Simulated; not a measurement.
# BiKB6Li6, PBE: a self-consistent calculation at fixed positions

Program: an electronic-structure code (development build), plane waves with its own PAW datasets. The cell is disordered. It was generated, and needn't be a real material.

## Input

Lengths are in Å, energies in eV and positions fractional. Keys for the starting density, mixing and convergence are left out.

```yaml
crystal:
  lattice:
    - [5.535875, 0.885498, 0.24496]
    - [-0.311401, 5.057357, -0.856863]
    - [0.438185, -1.149061, 5.578925]
  atoms:
    - { symbol: Bi, position: [0.888566, 0.117256, 0.048113] }
    - { symbol: K, position: [0.631943, 0.274874, 0.692527] }
    - { symbol: B, position: [0.600729, 0.684796, 0.579842] }
    - { symbol: B, position: [0.702672, 0.7999, 0.345516] }
    - { symbol: B, position: [0.351131, 0.482461, 0.475808] }
    - { symbol: B, position: [0.867505, 0.82879, 0.671067] }
    - { symbol: B, position: [0.196418, 0.298588, 0.204494] }
    - { symbol: B, position: [0.444074, 0.470328, 0.16415] }
    - { symbol: Li, position: [0.385636, 0.898895, 0.300674] }
    - { symbol: Li, position: [0.039768, 0.74219, 0.321582] }
    - { symbol: Li, position: [0.171175, 0.463857, 0.924092] }
    - { symbol: Li, position: [0.094512, 0.243533, 0.526173] }
    - { symbol: Li, position: [0.475285, 0.003067, 0.972865] }
    - { symbol: Li, position: [0.218597, 0.896768, 0.67955] }
kpoints:
  mp_grid: { grid: [3, 4, 4], shift: [0.0, 0.0, 0.5] }
magnetization:
  spin_polarized: false
scf:
  occupations: { method: fermi_dirac }
  lower_state_search: "off"
hamiltonian:
  pseudopotentials: { kind: paw }
  xc: pbe
basis:
  ecutwfc: 420
```

## Result

- Free energy: -16084.8254 eV per cell, -1148.9161 eV per atom (its zero depends on the PAW datasets)
- Energy extrapolated to zero smearing: -16084.7510 eV per cell
- Valence electrons: 60
- k-points at the start of the run: 24
- Spin: not polarised

Electrons near each atom are the smooth valence density's integral over a sphere (radii in Å: Bi 1.40, K 1.40, B 1.15, Li 1.40). The spheres may overlap, only waves up to 11 Å⁻¹ are summed, and the values aren't ionic charges.

| Atom | Electrons |
|---|---|
| Bi 1 | 13.22 |
| K 2 | 8.30 |
| B 3 | 3.07 |
| B 4 | 2.78 |
| B 5 | 2.98 |
| B 6 | 2.94 |
| B 7 | 3.14 |
| B 8 | 2.91 |
| Li 9 | 3.57 |
| Li 10 | 3.72 |
| Li 11 | 3.21 |
| Li 12 | 3.35 |
| Li 13 | 3.38 |
| Li 14 | 3.58 |

Long-wave Fourier components of the smooth valence density, as its integral over the cell times exp(-iG·r), in electrons:

| h k l | d, Å | Re | Im |
|---|---|---|---|
| 1 0 0 | 5.544 | 2.14 | 4.94 |
| 0 0 1 | 5.274 | 3.03 | -0.56 |
| 0 1 0 | 4.743 | 6.84 | -8.65 |
| 0 1 -1 | 4.457 | 4.12 | -7.95 |
| 1 0 1 | 4.092 | 2.70 | -0.51 |
| 1 1 0 | 3.859 | 9.56 | 3.79 |
| 1 0 -1 | 3.598 | 9.73 | 6.77 |
| 1 1 -1 | 3.496 | 7.26 | -1.87 |
| 1 -1 1 | 3.451 | 5.08 | 5.46 |
| 1 -1 0 | 3.394 | 1.53 | 7.69 |
| 0 1 1 | 3.009 | 8.38 | -7.75 |
| 1 1 1 | 2.835 | 2.28 | 3.90 |
| 0 1 -2 | 2.793 | 9.90 | -2.24 |
| 2 0 0 | 2.772 | 1.20 | 0.54 |

This state isn't known to be the ground state.
